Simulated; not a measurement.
# Co2La2Ge2, r2SCAN with spin-orbit coupling: a self-consistent calculation at fixed positions

Program: an electronic-structure code (development build), plane waves with its own PAW datasets. The cell is strained, with displaced atoms. It was generated, and needn't be a real material.

## Input

Lengths are in Å, energies in eV and positions fractional. Keys for the starting density, mixing and convergence are left out.

```yaml
crystal:
  lattice:
    - [4.254261, 0.000136, 0.000359]
    - [0.000136, 4.253778, 0.000595]
    - [0.000601, 0.000998, 7.128862]
  atoms:
    - { symbol: Co, position: [0.977362, 0.007716, 0.986415], spin: 3, spin_axis: [-0.8327, -0.55141, -0.05058] }
    - { symbol: Co, position: [0.512675, 0.532455, 0.031101], spin: 3, spin_axis: [-0.8327, -0.55141, -0.05058] }
    - { symbol: La, position: [0.9904, 0.50695, 0.363776] }
    - { symbol: La, position: [0.505721, 0.036952, 0.69107] }
    - { symbol: Ge, position: [0.000175, 0.464674, 0.842313] }
    - { symbol: Ge, position: [0.505768, 0.965211, 0.162063] }
kpoints:
  mp_grid: { grid: [4, 4, 3], shift: [0.5, 0.5, 0.5] }
magnetization:
  noncollinear: true
  spin_orbit: true
scf:
  occupations: { method: fermi_dirac }
hamiltonian:
  pseudopotentials: { kind: paw_fr }
  xc: r2scan
basis:
  ecutwfc: 500
```

## Result

- Free energy: -31364.1287 eV per cell, -5227.3548 eV per atom (its zero depends on the PAW datasets)
- Energy extrapolated to zero smearing: -31364.0440 eV per cell
- Valence electrons: 84
- k-points at the start of the run: 48
- Spin: spinor wavefunctions
- Total spin moment of the cell: about (-1.6, -1.0, -0.1) μB

Electrons near each atom are the smooth valence density's integral over a sphere (radii in Å: Co 1.39, La 1.40, Ge 1.40). The spheres may overlap, only waves up to 11 Å⁻¹ are summed, and the values aren't ionic charges. The spin moments are the program's own, under a smooth weight round each atom that overlaps its neighbours', so an atom can show some of a neighbour's spin and they needn't add up to the total.

| Atom | Electrons | Spin moment (x, y, z), μB |
|---|---|---|
| Co 1 | 16.87 | -0.78, -0.52, -0.05 |
| Co 2 | 16.94 | -0.86, -0.57, -0.05 |
| La 3 | 8.17 | 0.02, 0.01, 0.00 |
| La 4 | 8.26 | 0.01, 0.00, 0.00 |
| Ge 5 | 13.36 | 0.01, 0.00, 0.00 |
| Ge 6 | 13.47 | 0.00, 0.00, 0.00 |

Long-wave Fourier components of the smooth valence density, as the integral over the cell of the density times exp(-iG·r), in electrons:

| h k l | d, Å | Re | Im |
|---|---|---|---|
| 0 0 1 | 7.129 | 36.6 | -0.34 |
| 1 0 0 | 4.254 | -0.13 | 4.25 |
| 0 1 0 | 4.254 | 0.14 | 1.01 |
| 1 0 1 | 3.654 | -0.71 | 16.0 |
| 0 1 1 | 3.653 | 7.79 | -2.75 |
| 1 0 -1 | 3.653 | -1.62 | -10.1 |
| 0 1 -1 | 3.652 | -4.06 | 7.35 |
| 0 0 2 | 3.564 | 12.2 | -0.97 |
| 1 1 0 | 3.008 | -2.08 | -5.34 |
| 1 -1 0 | 3.008 | -1.73 | 7.49 |
| 1 1 1 | 2.772 | 15.8 | -6.04 |
| 1 -1 -1 | 2.771 | 16.7 | 8.45 |
| 1 -1 1 | 2.771 | 18.2 | 4.80 |
| 1 1 -1 | 2.771 | 18.5 | -2.96 |

This state isn't known to be the ground state.
